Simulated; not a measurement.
# Cr2V2O6, r2SCAN: a self-consistent calculation at fixed positions

Program: an electronic-structure code (development build), plane waves with its own PAW datasets. The cell is a known structure type with other elements put in, at an estimated volume. It was generated, and needn't be a real material.

## Input

Lengths are in Å, energies in eV and positions fractional. Keys for the starting density, mixing and convergence are left out.

```yaml
crystal:
  lattice:
    - [2.36690913, -1.64933768, -4.22359735]
    - [0.0, 2.88487807, -4.22359735]
    - [3.15958099, 1.64933768, 4.22359735]
  atoms:
    - { symbol: Cr, position: [0.353, 0.353, 0.059] }
    - { symbol: Cr, position: [0.647, 0.647, 0.941] }
    - { symbol: V, position: [0.142, 0.142, 0.426] }
    - { symbol: V, position: [0.858, 0.858, 0.574] }
    - { symbol: O, position: [0.555, 0.945, 0.75] }
    - { symbol: O, position: [0.25, 0.555, 0.75] }
    - { symbol: O, position: [0.945, 0.25, 0.75] }
    - { symbol: O, position: [0.445, 0.055, 0.25] }
    - { symbol: O, position: [0.75, 0.445, 0.25] }
    - { symbol: O, position: [0.055, 0.75, 0.25] }
kpoints:
  mp_grid: { grid: [4, 4, 4], shift: [0.0, 0.0, 0.0] }
magnetization:
  spin_polarized: false
scf:
  occupations: { method: fermi_dirac }
  lower_state_search: "off"
hamiltonian:
  pseudopotentials: { kind: paw }
  xc: r2scan
basis:
  ecutwfc: 500
```

## Result

- Free energy: -16014.4221 eV per cell, -1601.4422 eV per atom (its zero depends on the PAW datasets)
- Energy extrapolated to zero smearing: -16014.1505 eV per cell
- Valence electrons: 90
- k-points at the start of the run: 14
- Spin: not polarised

Electrons near each atom are the smooth valence density's integral over a sphere (radii in Å: Cr 1.40, V 1.40, O 0.95). The spheres may overlap, only waves up to 11 Å⁻¹ are summed, and the values aren't ionic charges.

| Atom | Electrons |
|---|---|
| Cr 1 | 13.69 |
| Cr 2 | 13.69 |
| V 3 | 12.56 |
| V 4 | 12.56 |
| O 5 | 5.73 |
| O 6 | 5.73 |
| O 7 | 5.73 |
| O 8 | 5.73 |
| O 9 | 5.73 |
| O 10 | 5.73 |

Long-wave Fourier components of the smooth valence density, as its integral over the cell times exp(-iG·r), in electrons:

| h k l | d, Å | Re | Im |
|---|---|---|---|
| 0 0 1 | 4.671 | 2.84 | 0.00 |
| 0 1 0 | 4.224 | -0.84 | 0.00 |
| 1 0 0 | 4.224 | -0.84 | 0.00 |
| 1 1 -1 | 4.224 | -0.84 | 0.00 |
| 1 0 -1 | 3.744 | -12.9 | 0.00 |
| 0 1 -1 | 3.744 | -12.9 | 0.00 |
| 1 1 0 | 3.744 | -12.9 | 0.00 |
| 0 1 1 | 2.748 | -26.2 | 0.00 |
| 1 0 1 | 2.748 | -26.2 | 0.00 |
| 1 1 -2 | 2.748 | -26.2 | 0.00 |
| 1 2 -1 | 2.557 | 19.6 | 0.00 |
| 1 -1 0 | 2.557 | 19.6 | 0.00 |
| 2 1 -1 | 2.557 | 19.6 | 0.00 |
| 1 0 -2 | 2.369 | -1.94 | 0.00 |

This state isn't known to be the ground state.
